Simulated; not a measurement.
# La2Br4, Hartree-Fock: a self-consistent calculation at fixed positions

Program: an electronic-structure code (development build), plane waves with its own PAW datasets. The cell is a known structure type with other elements put in, at an estimated volume. It was generated, and needn't be a real material.

## Input

Lengths are in Å, energies in eV and positions fractional. Keys for the starting density, mixing and convergence are left out.

```yaml
crystal:
  lattice:
    - [0.0, 4.421786, 4.421786]
    - [4.421786, 0.0, 4.421786]
    - [4.421786, 4.421786, 0.0]
  atoms:
    - { symbol: La, position: [0.0, 0.0, 0.0] }
    - { symbol: La, position: [0.25, 0.25, 0.25] }
    - { symbol: Br, position: [0.625, 0.625, 0.625] }
    - { symbol: Br, position: [0.125, 0.625, 0.625] }
    - { symbol: Br, position: [0.625, 0.625, 0.125] }
    - { symbol: Br, position: [0.625, 0.125, 0.625] }
kpoints:
  mp_grid: { grid: [2, 2, 2], shift: [0, 0, 0] }
magnetization:
  spin_polarized: false
scf:
  occupations: { method: fermi_dirac }
hamiltonian:
  pseudopotentials: { kind: paw }
  xc: hf
basis:
  ecutwfc: 420
```

## Result

The hybrid ran on the mesh above. Its free energy and density were then corrected to a 4×4×4 mesh, by adding the change that a PBE run showed between the two meshes.

- Free energy: -23335.1317 eV per cell, -3889.1886 eV per atom (its zero depends on the PAW datasets)
- Valence electrons: 50
- k-points at the start of the run: 3
- Spin: not polarised

Electrons near each atom are the smooth valence density's integral over a sphere (radii in Å: La 1.40, Br 1.40). The spheres may overlap, only waves up to 11 Å⁻¹ are summed, and the values aren't ionic charges.

| Atom | Electrons |
|---|---|
| La 1 | 7.88 |
| La 2 | 7.88 |
| Br 3 | 6.23 |
| Br 4 | 6.23 |
| Br 5 | 6.23 |
| Br 6 | 6.23 |

Long-wave Fourier components of the smooth valence density, as its integral over the cell times exp(-iG·r), in electrons:

| h k l | d, Å | Re | Im |
|---|---|---|---|
| 0 0 1 | 5.106 | -0.60 | 0.60 |
| 0 1 0 | 5.106 | -0.60 | 0.60 |
| 1 0 0 | 5.106 | -0.60 | 0.60 |
| 1 1 1 | 5.106 | -0.60 | -0.60 |
| 0 1 -1 | 3.127 | 8.26 | 0.00 |
| 1 0 -1 | 3.127 | 8.26 | 0.00 |
| 1 1 2 | 3.127 | 8.26 | 0.00 |
| 1 2 1 | 3.127 | 8.26 | 0.00 |
| 1 -1 0 | 3.127 | 8.26 | 0.00 |
| 2 1 1 | 3.127 | 8.26 | 0.00 |
| 0 1 2 | 2.666 | 6.33 | 6.33 |
| 0 2 1 | 2.666 | 6.33 | 6.33 |
| 1 0 2 | 2.666 | 6.33 | 6.33 |
| 1 1 -1 | 2.666 | 6.33 | -6.33 |

This state isn't known to be the ground state.
